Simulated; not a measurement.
# Cu2Mo4O8, a composed functional: a self-consistent calculation at fixed positions

Program: an electronic-structure code (development build), plane waves with its own PAW datasets. The cell is a slab in vacuum. It was generated, and needn't be a real material.

## Input

Lengths are in Å, energies in eV and positions fractional. Keys for the starting density, mixing and convergence are left out.

```yaml
crystal:
  lattice:
    - [5.898103, 0.0, 0.0]
    - [1.067976, -5.803673, 0.0]
    - [0.0, 0.0, 14.326658]
  atoms:
    - { symbol: Cu, position: [0.734997, 0.69769, 0.259223], spin: 1.0 }
    - { symbol: Cu, position: [0.883362, 0.876162, 0.103725], spin: 1.0 }
    - { symbol: Mo, position: [0.807726, 0.426312, 0.046875], spin: 2.0 }
    - { symbol: Mo, position: [0.298579, 0.571799, 0.203116], spin: 2.0 }
    - { symbol: Mo, position: [0.906862, 0.207095, 0.260955], spin: 2.0 }
    - { symbol: Mo, position: [0.404907, 0.041807, 0.097225], spin: 2.0 }
    - { symbol: O, position: [0.7586, 0.15501, 0.128295], spin: 0.0 }
    - { symbol: O, position: [0.678024, 0.829457, 0.038192], spin: 0.0 }
    - { symbol: O, position: [0.008932, 0.621596, 0.068864], spin: 0.0 }
    - { symbol: O, position: [0.102908, 0.941489, 0.167387], spin: 0.0 }
    - { symbol: O, position: [0.092526, 0.288423, 0.012539], spin: 0.0 }
    - { symbol: O, position: [0.494982, 0.863022, 0.214604], spin: 0.0 }
    - { symbol: O, position: [0.70578, 0.492569, 0.201101], spin: 0.0 }
    - { symbol: O, position: [0.997715, 0.616815, 0.28927], spin: 0.0 }
  symmetry: { detect: false, time_reversal: true }
kpoints:
  mp_grid: { grid: [3, 3, 1], shift: [0.5, 0.0, 0.0] }
magnetization:
  spin_polarized: true
scf:
  occupations: { method: gaussian, width: 0.0217 }
  lower_state_search: "off"
hamiltonian:
  pseudopotentials: { kind: paw }
  xc:
    exchange: { pbe: { weight: 1.0, kappa: 0.59, mu: 0.2735 } }
    correlation: { lyp: 1.0 }
basis:
  ecutwfc: 420
```

## Result

- Free energy: -37757.3649 eV per cell, -2696.9546 eV per atom (its zero depends on the PAW datasets)
- Energy extrapolated to zero smearing: -37757.3642 eV per cell
- Valence electrons: 142
- k-points at the start of the run: 5
- Spin: collinear
- Total spin moment of the cell: about 0.0 μB

Electrons near each atom are the smooth valence density's integral over a sphere (radii in Å: Cu 1.40, Mo 1.40, O 0.95). The spheres may overlap, only waves up to 11 Å⁻¹ are summed, and the values aren't ionic charges. The spin moments are the program's own, from other spheres that don't overlap.

| Atom | Electrons | Spin moment, μB |
|---|---|---|
| Cu 1 | 21.93 | 0.07 |
| Cu 2 | 22.18 | 0.03 |
| Mo 3 | 13.21 | 0.45 |
| Mo 4 | 12.22 | 1.43 |
| Mo 5 | 12.36 | -1.51 |
| Mo 6 | 12.45 | -0.65 |
| O 7 | 5.83 | -0.01 |
| O 8 | 5.85 | 0.02 |
| O 9 | 5.91 | 0.05 |
| O 10 | 5.78 | 0.00 |
| O 11 | 5.64 | 0.03 |
| O 12 | 5.78 | 0.03 |
| O 13 | 6.04 | 0.03 |
| O 14 | 5.78 | -0.01 |

Long-wave Fourier components of the smooth valence density, as its integral over the cell times exp(-iG·r), in electrons:

| h k l | d, Å | Re | Im |
|---|---|---|---|
| 0 0 1 | 14.327 | 66.6 | -99.1 |
| 0 0 2 | 7.163 | -24.7 | -60.2 |
| 0 1 0 | 5.804 | -0.13 | 23.0 |
| 1 0 0 | 5.801 | 23.0 | 37.4 |
| 0 1 1 | 5.379 | 31.1 | 5.83 |
| 0 1 -1 | 5.379 | -13.8 | 2.50 |
| 1 0 1 | 5.377 | 37.6 | 1.86 |
| 1 0 -1 | 5.377 | -14.7 | 27.2 |
| 0 0 3 | 4.776 | -8.18 | -2.12 |
| 1 1 0 | 4.534 | -16.9 | -6.81 |
| 0 1 2 | 4.509 | 18.9 | -33.1 |
| 0 1 -2 | 4.509 | 0.39 | -0.63 |
| 1 0 2 | 4.508 | 13.2 | -11.5 |
| 1 0 -2 | 4.508 | -5.37 | -1.39 |

This state isn't known to be the ground state.
